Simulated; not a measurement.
# TmP, PBE: a self-consistent calculation at fixed positions

Program: an electronic-structure code (development build), plane waves with its own PAW datasets. The cell is a known structure type with other elements put in, then strained and with its atoms displaced. It was generated, and needn't be a real material.

## Input

Lengths are in Å, energies in eV and positions fractional. Keys for the starting density, mixing and convergence are left out.

```yaml
crystal:
  lattice:
    - [0.009742, 2.80793, 2.817285]
    - [2.693414, 0.026422, 2.800605]
    - [2.717169, 2.815004, 0.002668]
  atoms:
    - { symbol: Tm, position: [0.995759, 0.002386, 0.996099] }
    - { symbol: P, position: [0.501896, 0.499938, 0.496605] }
kpoints:
  mp_grid: { grid: [6, 6, 6], shift: [0.5, 0.0, 0.5] }
magnetization:
  spin_polarized: false
scf:
  occupations: { method: fermi_dirac }
  lower_state_search: "off"
hamiltonian:
  pseudopotentials: { kind: paw }
  xc: pbe
basis:
  ecutwfc: 420
```

## Result

- Free energy: -13669.5890 eV per cell, -6834.7945 eV per atom (its zero depends on the PAW datasets)
- Energy extrapolated to zero smearing: -13669.4108 eV per cell
- Valence electrons: 28
- k-points at the start of the run: 108
- Spin: not polarised

Electrons near each atom are the smooth valence density's integral over a sphere (radii in Å: Tm 1.40, P 1.39). The spheres may overlap, only waves up to 11 Å⁻¹ are summed, and the values aren't ionic charges.

| Atom | Electrons |
|---|---|
| Tm 1 | 20.89 |
| P 2 | 4.63 |

Long-wave Fourier components of the smooth valence density, as its integral over the cell times exp(-iG·r), in electrons:

| h k l | d, Å | Re | Im |
|---|---|---|---|
| 1 1 1 | 3.210 | 14.2 | 0.57 |
| 0 0 1 | 3.207 | 14.2 | 0.35 |
| 1 0 0 | 3.195 | 14.2 | 0.46 |
| 0 1 0 | 3.170 | 14.2 | -0.24 |
| 1 1 0 | 2.808 | 16.7 | 0.16 |
| 1 0 1 | 2.798 | 16.6 | 0.78 |
| 0 1 1 | 2.700 | 16.1 | 0.17 |
| 2 1 1 | 1.989 | 11.8 | 0.72 |
| 0 1 -1 | 1.975 | 11.7 | -0.46 |
| 1 1 2 | 1.955 | 11.5 | 0.69 |
| 1 0 -1 | 1.951 | 11.5 | 0.02 |
| 1 2 1 | 1.941 | 11.4 | 0.24 |
| 1 -1 0 | 1.931 | 11.4 | 0.46 |
| 2 1 2 | 1.690 | 9.66 | 0.84 |

This state isn't known to be the ground state.
